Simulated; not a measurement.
# GdSi2Rh3, PBEsol: a self-consistent calculation at fixed positions

Program: an electronic-structure code (development build), plane waves with its own PAW datasets. The cell is a known structure type with other elements put in, at an estimated volume. It was generated, and needn't be a real material.

## Input

Lengths are in Å, energies in eV and positions fractional. Keys for the starting density, mixing and convergence are left out.

```yaml
crystal:
  lattice:
    - [5.826727, 0.0, 0.0]
    - [-2.913363, 5.046096, 0.0]
    - [0.0, 0.0, 3.207723]
  atoms:
    - { symbol: Gd, position: [0.0, 0.0, 0.0] }
    - { symbol: Si, position: [0.3333, 0.6667, 0.0] }
    - { symbol: Si, position: [0.6666, 0.3333, 0.0] }
    - { symbol: Rh, position: [0.5, 0.0, 0.5] }
    - { symbol: Rh, position: [0.5, 0.5, 0.5] }
    - { symbol: Rh, position: [0.0, 0.5, 0.5] }
kpoints:
  mp_grid: { grid: [4, 4, 6], shift: [0.0, 0.0, 0.0] }
magnetization:
  spin_polarized: false
scf:
  occupations: { method: gaussian, width: 0.2353 }
  lower_state_search: "off"
hamiltonian:
  pseudopotentials: { kind: paw }
  xc: pbesol
basis:
  ecutwfc: 420
```

## Result

- Free energy: -29485.4165 eV per cell, -4914.2361 eV per atom (its zero depends on the PAW datasets)
- Energy extrapolated to zero smearing: -29484.9823 eV per cell
- Valence electrons: 77
- k-points at the start of the run: 28
- Spin: not polarised

Electrons near each atom are the smooth valence density's integral over a sphere (radii in Å: Gd 1.40, Si 1.40, Rh 1.40). The spheres may overlap, only waves up to 11 Å⁻¹ are summed, and the values aren't ionic charges.

| Atom | Electrons |
|---|---|
| Gd 1 | 15.83 |
| Si 2 | 4.33 |
| Si 3 | 4.33 |
| Rh 4 | 16.69 |
| Rh 5 | 16.69 |
| Rh 6 | 16.69 |

Long-wave Fourier components of the smooth valence density, as its integral over the cell times exp(-iG·r), in electrons:

| h k l | d, Å | Re | Im |
|---|---|---|---|
| 0 1 0 | 5.046 | -2.42 | 0.00 |
| 1 0 0 | 5.046 | -2.43 | 0.00 |
| 1 -1 0 | 5.046 | -2.43 | 0.00 |
| 0 0 1 | 3.208 | -20.2 | 0.00 |
| 1 -2 0 | 2.913 | 1.62 | 0.00 |
| 1 1 0 | 2.913 | 1.62 | 0.00 |
| 2 -1 0 | 2.913 | 1.62 | 0.00 |
| 0 1 1 | 2.707 | 18.6 | 0.00 |
| 0 1 -1 | 2.707 | 18.6 | 0.00 |
| 1 0 1 | 2.707 | 18.6 | 0.00 |
| 1 0 -1 | 2.707 | 18.6 | 0.00 |
| 1 -1 1 | 2.707 | 18.6 | 0.00 |
| 1 -1 -1 | 2.707 | 18.6 | 0.00 |
| 0 2 0 | 2.523 | 35.5 | 0.00 |

This state isn't known to be the ground state.
